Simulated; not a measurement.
# RuZr, a composed functional: a self-consistent calculation at fixed positions

Program: an electronic-structure code (development build), plane waves with its own PAW datasets. The cell matches entry 1527321 of the Crystallography Open Database, at 1.010 times its volume per atom.

## Input

Lengths are in Å, energies in eV and positions fractional. Keys for the starting density, mixing and convergence are left out.

```yaml
crystal:
  lattice:
    - [3.26411189, 0.0, 0.0]
    - [0.0, 3.26411189, 0.0]
    - [0.0, 0.0, 3.26411189]
  atoms:
    - { symbol: Ru, position: [0.0, 0.0, 0.0] }
    - { symbol: Zr, position: [0.5, 0.5, 0.5] }
kpoints:
  mp_grid: { grid: [6, 6, 6], shift: [0.0, 0.0, 0.0] }
magnetization:
  spin_polarized: false
scf:
  occupations: { method: fermi_dirac }
  lower_state_search: "off"
hamiltonian:
  pseudopotentials: { kind: paw }
  xc:
    exchange: { pbe: { weight: 1.0, kappa: 1.107, mu: 0.2259 } }
    correlation: pbe
basis:
  ecutwfc: 420
```

## Result

- Free energy: -10080.3997 eV per cell, -5040.1999 eV per atom (its zero depends on the PAW datasets)
- Energy extrapolated to zero smearing: -10080.3808 eV per cell
- Valence electrons: 28
- k-points at the start of the run: 20
- Spin: not polarised

Electrons near each atom are the smooth valence density's integral over a sphere (radii in Å: Ru 1.40, Zr 1.40). The spheres may overlap, only waves up to 11 Å⁻¹ are summed, and the values aren't ionic charges.

| Atom | Electrons |
|---|---|
| Ru 1 | 15.22 |
| Zr 2 | 10.19 |

Long-wave Fourier components of the smooth valence density, as its integral over the cell times exp(-iG·r), in electrons:

| h k l | d, Å | Re | Im |
|---|---|---|---|
| 0 0 1 | 3.264 | 3.91 | 0.00 |
| 0 1 0 | 3.264 | 3.91 | 0.00 |
| 1 0 0 | 3.264 | 3.91 | 0.00 |
| 0 1 1 | 2.308 | 11.2 | 0.00 |
| 0 1 -1 | 2.308 | 11.2 | 0.00 |
| 1 0 1 | 2.308 | 11.2 | 0.00 |
| 1 0 -1 | 2.308 | 11.2 | 0.00 |
| 1 1 0 | 2.308 | 11.2 | 0.00 |
| 1 -1 0 | 2.308 | 11.2 | 0.00 |
| 1 1 1 | 1.885 | 2.35 | 0.00 |
| 1 1 -1 | 1.885 | 2.35 | 0.00 |
| 1 -1 1 | 1.885 | 2.35 | 0.00 |
| 1 -1 -1 | 1.885 | 2.35 | 0.00 |
| 0 0 2 | 1.632 | 5.69 | 0.00 |

This state isn't known to be the ground state.
